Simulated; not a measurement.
# Eu2Os2Sb4, a composed functional: a self-consistent calculation at fixed positions

Program: an electronic-structure code (development build), plane waves with its own PAW datasets. The cell is a known structure type with other elements put in, at an estimated volume. It was generated, and needn't be a real material.

## Input

Lengths are in Å, energies in eV and positions fractional. Keys for the starting density, mixing and convergence are left out.

```yaml
crystal:
  lattice:
    - [4.274289, 0.0, 0.0]
    - [2.137145, -10.958279, 0.0]
    - [0.0, 0.0, -4.297304]
  atoms:
    - { symbol: Eu, position: [0.13863, 0.72274, 0.75] }
    - { symbol: Eu, position: [0.86137, 0.27726, 0.25] }
    - { symbol: Os, position: [0.1538, 0.0, 0.0] }
    - { symbol: Os, position: [0.8462, 0.0, 0.5] }
    - { symbol: Sb, position: [0.40698, 0.18604, 0.75] }
    - { symbol: Sb, position: [0.59302, 0.81396, 0.25] }
    - { symbol: Sb, position: [0.75016, 0.49968, 0.75] }
    - { symbol: Sb, position: [0.24984, 0.50032, 0.25] }
kpoints:
  mp_grid: { grid: [4, 2, 4], shift: [0.0, 0.5, 0.0] }
magnetization:
  spin_polarized: false
scf:
  occupations: { method: fermi_dirac }
  lower_state_search: "off"
hamiltonian:
  pseudopotentials: { kind: paw }
  xc: { exchange: { rpbe: 0.58, rpw86: 0.42 }, correlation: pbe }
basis:
  ecutwfc: 420
```

## Result

- Free energy: -66476.7538 eV per cell, -8309.5942 eV per atom (its zero depends on the PAW datasets)
- Energy extrapolated to zero smearing: -66476.0059 eV per cell
- Valence electrons: 126
- k-points at the start of the run: 12
- Spin: not polarised

Electrons near each atom are the smooth valence density's integral over a sphere (radii in Å: Eu 1.40, Os 1.40, Sb 1.40). The spheres may overlap, only waves up to 11 Å⁻¹ are summed, and the values aren't ionic charges.

| Atom | Electrons |
|---|---|
| Eu 1 | 14.80 |
| Eu 2 | 14.80 |
| Os 3 | 14.74 |
| Os 4 | 14.74 |
| Sb 5 | 13.21 |
| Sb 6 | 13.21 |
| Sb 7 | 13.17 |
| Sb 8 | 13.17 |

Long-wave Fourier components of the smooth valence density, as its integral over the cell times exp(-iG·r), in electrons:

| h k l | d, Å | Re | Im |
|---|---|---|---|
| 0 1 0 | 10.958 | 7.66 | 0.00 |
| 0 2 0 | 5.479 | 8.17 | 0.00 |
| 1 1 0 | 4.195 | 10.6 | 0.00 |
| 1 0 0 | 4.195 | 10.6 | 0.00 |
| 0 1 1 | 4.001 | -3.49 | 0.00 |
| 0 1 -1 | 4.001 | 3.49 | 0.00 |
| 1 -1 0 | 3.689 | -3.42 | 0.00 |
| 1 2 0 | 3.689 | -3.42 | 0.00 |
| 0 3 0 | 3.653 | -7.04 | 0.00 |
| 0 2 1 | 3.381 | 21.0 | 0.00 |
| 0 2 -1 | 3.381 | -21.0 | 0.00 |
| 1 3 0 | 3.060 | 21.5 | 0.00 |
| 1 -2 0 | 3.060 | 21.5 | 0.00 |
| 1 1 1 | 3.002 | -6.67 | -14.8 |

This state isn't known to be the ground state.
